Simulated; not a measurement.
# Hf2Au, a composed functional: a self-consistent calculation at fixed positions

Program: an electronic-structure code (development build), plane waves with its own PAW datasets. The cell is strained, with displaced atoms. It was generated, and needn't be a real material.

## Input

Lengths are in Å, energies in eV and positions fractional. Keys for the starting density, mixing and convergence are left out.

```yaml
crystal:
  lattice:
    - [-0.020366, 3.355618, 0.030708]
    - [3.334841, -0.020366, -0.002896]
    - [1.662438, 1.612473, -5.987728]
  atoms:
    - { symbol: Hf, position: [0.348174, 0.326289, 0.315508] }
    - { symbol: Hf, position: [0.690998, 0.689729, 0.672865] }
    - { symbol: Au, position: [0.988756, 0.017579, 0.003901] }
kpoints:
  mp_grid: { grid: [3, 3, 2], shift: [0, 0, 0] }
magnetization:
  spin_polarized: false
scf:
  occupations: { method: cold, width: 0.0257 }
hamiltonian:
  pseudopotentials: { kind: paw }
  xc:
    exchange: pbe
    correlation: pbe
    exx: [{ coeff: 0.262, omega: 0.733 }, { coeff: 0.068 }]
basis:
  ecutwfc: 420
```

## Result

The hybrid ran on the mesh above. Its free energy and density were then corrected to a 6×6×3 mesh, by adding the change that a PBE run showed between the two meshes.

- Free energy: -44594.4541 eV per cell, -14864.8180 eV per atom (its zero depends on the PAW datasets)
- Valence electrons: 71
- k-points at the start of the run: 10
- Spin: not polarised

Electrons near each atom are the smooth valence density's integral over a sphere (radii in Å: Hf 1.40, Au 1.40). The spheres may overlap, only waves up to 11 Å⁻¹ are summed, and the values aren't ionic charges.

| Atom | Electrons |
|---|---|
| Hf 1 | 23.79 |
| Hf 2 | 23.77 |
| Au 3 | 17.91 |

Long-wave Fourier components of the smooth valence density, as its integral over the cell times exp(-iG·r), in electrons:

| h k l | d, Å | Re | Im |
|---|---|---|---|
| 0 0 1 | 6.001 | -3.39 | -1.15 |
| 1 0 0 | 3.247 | -4.56 | 3.00 |
| 1 0 1 | 3.216 | -8.72 | 2.43 |
| 0 1 1 | 3.214 | -10.8 | -1.36 |
| 0 1 0 | 3.212 | -2.61 | -0.63 |
| 0 0 2 | 3.000 | -9.68 | -2.15 |
| 1 0 -1 | 2.594 | 40.7 | -3.97 |
| 0 1 2 | 2.563 | 39.7 | -0.91 |
| 0 1 -1 | 2.559 | 40.5 | -3.52 |
| 1 0 2 | 2.548 | 40.0 | -1.29 |
| 1 -1 0 | 2.380 | 37.7 | -0.46 |
| 1 1 1 | 2.351 | 36.7 | -4.40 |
| 1 -1 -1 | 2.223 | -1.93 | 2.79 |
| 1 -1 1 | 2.201 | -5.04 | 1.75 |

This state isn't known to be the ground state.
